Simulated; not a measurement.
# Cu2O6V2, PBE +U: a self-consistent calculation at fixed positions

Program: an electronic-structure code (development build), plane waves with its own PAW datasets. The cell is strained, with displaced atoms. It was generated, and needn't be a real material.

## Input

Lengths are in Å, energies in eV and positions fractional. Keys for the starting density, mixing and convergence are left out.

```yaml
crystal:
  lattice:
    - [2.486228, 4.251521, 0.011724]
    - [-2.532536, 4.278257, -0.020844]
    - [0.046226, -2.848238, 4.67909]
  atoms:
    - { symbol: Cu, position: [0.133102, 0.141472, 0.425864], spin: 1.0 }
    - { symbol: Cu, position: [0.861957, 0.860807, 0.579866], spin: 1.0 }
    - { symbol: O, position: [0.446912, 0.709927, 0.227713] }
    - { symbol: O, position: [0.075491, 0.455384, 0.240723] }
    - { symbol: O, position: [0.721319, 0.077686, 0.239532] }
    - { symbol: O, position: [0.550648, 0.300174, 0.773349] }
    - { symbol: O, position: [0.918549, 0.550743, 0.758315] }
    - { symbol: O, position: [0.284645, 0.919153, 0.775114] }
    - { symbol: V, position: [0.351076, 0.367894, 0.069135], spin: 2.0 }
    - { symbol: V, position: [0.646185, 0.638522, 0.946458], spin: 2.0 }
kpoints:
  mp_grid: { grid: [4, 4, 4], shift: [0.0, 0.0, 0.0] }
magnetization:
  spin_polarized: true
scf:
  occupations: { method: gaussian, width: 0.199 }
hamiltonian:
  pseudopotentials: { kind: paw }
  xc: pbe
  hubbard:
    sites:
      - { species: Cu, l: d, u_eff: 6.32 }
      - { species: V, l: d, u_eff: 4.2 }
    projectors: all-electron-ortho-atomic
basis:
  ecutwfc: 420
```

## Result

- Free energy: -22470.4672 eV per cell, -2247.0467 eV per atom (its zero depends on the PAW datasets)
- Energy extrapolated to zero smearing: -22470.4672 eV per cell
- Valence electrons: 100
- k-points at the start of the run: 36
- Spin: collinear, with every site's spin moment under 0.01 μB

Electrons near each atom are the smooth valence density's integral over a sphere (radii in Å: Cu 1.40, O 0.95, V 1.40). The spheres may overlap, only waves up to 11 Å⁻¹ are summed, and the values aren't ionic charges.

| Atom | Electrons |
|---|---|
| Cu 1 | 18.77 |
| Cu 2 | 18.77 |
| O 3 | 5.78 |
| O 4 | 5.74 |
| O 5 | 5.70 |
| O 6 | 5.77 |
| O 7 | 5.71 |
| O 8 | 5.70 |
| V 9 | 13.76 |
| V 10 | 13.91 |

Long-wave Fourier components of the smooth valence density, as its integral over the cell times exp(-iG·r), in electrons:

| h k l | d, Å | Re | Im |
|---|---|---|---|
| 0 0 1 | 4.676 | -7.37 | -0.44 |
| 0 1 0 | 4.137 | 4.19 | 0.49 |
| 1 0 0 | 4.127 | 7.05 | 0.38 |
| 1 1 -1 | 4.083 | 5.93 | -0.41 |
| 0 1 -1 | 3.715 | -14.2 | 0.32 |
| 1 0 -1 | 3.652 | -14.9 | -0.69 |
| 1 1 0 | 3.641 | -9.90 | -0.16 |
| 1 0 1 | 2.733 | -38.5 | -0.02 |
| 0 1 1 | 2.713 | -37.7 | 1.47 |
| 1 1 -2 | 2.711 | -36.5 | -2.55 |
| 1 -1 0 | 2.509 | 30.0 | 0.95 |
| 1 2 -1 | 2.485 | 30.1 | 0.83 |
| 2 1 -1 | 2.462 | 28.1 | 1.71 |
| 0 1 -2 | 2.370 | -4.66 | -0.90 |

This state isn't known to be the ground state.
